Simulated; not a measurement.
# O2, PBE: a self-consistent calculation at fixed positions

Program: an electronic-structure code (development build), plane waves with its own PAW datasets. The cell is a crystal's, with a point defect. It was generated, and needn't be a real material.

## Input

Lengths are in Å, energies in eV and positions fractional. Keys for the starting density, mixing and convergence are left out.

```yaml
crystal:
  lattice:
    - [0.007527, 2.646465, 2.659394]
    - [2.647416, 0.00994, 2.656981]
    - [2.652452, 2.649088, 0.004904]
  atoms:
    - { symbol: O, position: [0.325132, 0.270866, 0.211333] }
    - { symbol: O, position: [0.728839, 0.723788, 0.774163] }
kpoints:
  mp_grid: { grid: [6, 6, 6], shift: [0.5, 0.0, 0.5] }
magnetization:
  spin_polarized: false
scf:
  occupations: { method: fermi_dirac }
  lower_state_search: "off"
hamiltonian:
  pseudopotentials: { kind: paw }
  xc: pbe
basis:
  ecutwfc: 420
```

## Result

- Free energy: -1123.6431 eV per cell, -561.8215 eV per atom (its zero depends on the PAW datasets)
- Energy extrapolated to zero smearing: -1123.5669 eV per cell
- Valence electrons: 12
- k-points at the start of the run: 108
- Spin: not polarised

Electrons near each atom are the smooth valence density's integral over a sphere (radii in Å: O 0.95). The spheres may overlap, only waves up to 11 Å⁻¹ are summed, and the values aren't ionic charges.

| Atom | Electrons |
|---|---|
| O 1 | 4.97 |
| O 2 | 4.97 |

Long-wave Fourier components of the smooth valence density, as its integral over the cell times exp(-iG·r), in electrons:

| h k l | d, Å | Re | Im |
|---|---|---|---|
| 1 1 1 | 3.067 | 2.11 | -0.23 |
| 0 0 1 | 3.059 | 1.66 | 0.08 |
| 1 0 0 | 3.055 | -2.48 | 0.42 |
| 0 1 0 | 3.051 | -1.25 | -0.02 |
| 1 1 0 | 2.656 | -6.81 | 1.05 |
| 0 1 1 | 2.646 | -7.45 | -0.47 |
| 1 0 1 | 2.643 | -7.38 | 0.92 |
| 2 1 1 | 1.876 | 4.18 | -1.19 |
| 1 2 1 | 1.875 | 4.72 | -0.43 |
| 1 1 2 | 1.874 | 5.01 | -0.31 |
| 1 0 -1 | 1.874 | 4.38 | -0.96 |
| 0 1 -1 | 1.871 | 4.83 | -0.14 |
| 1 -1 0 | 1.865 | 4.84 | -0.91 |
| 2 2 1 | 1.603 | -2.48 | 0.66 |

This state isn't known to be the ground state.
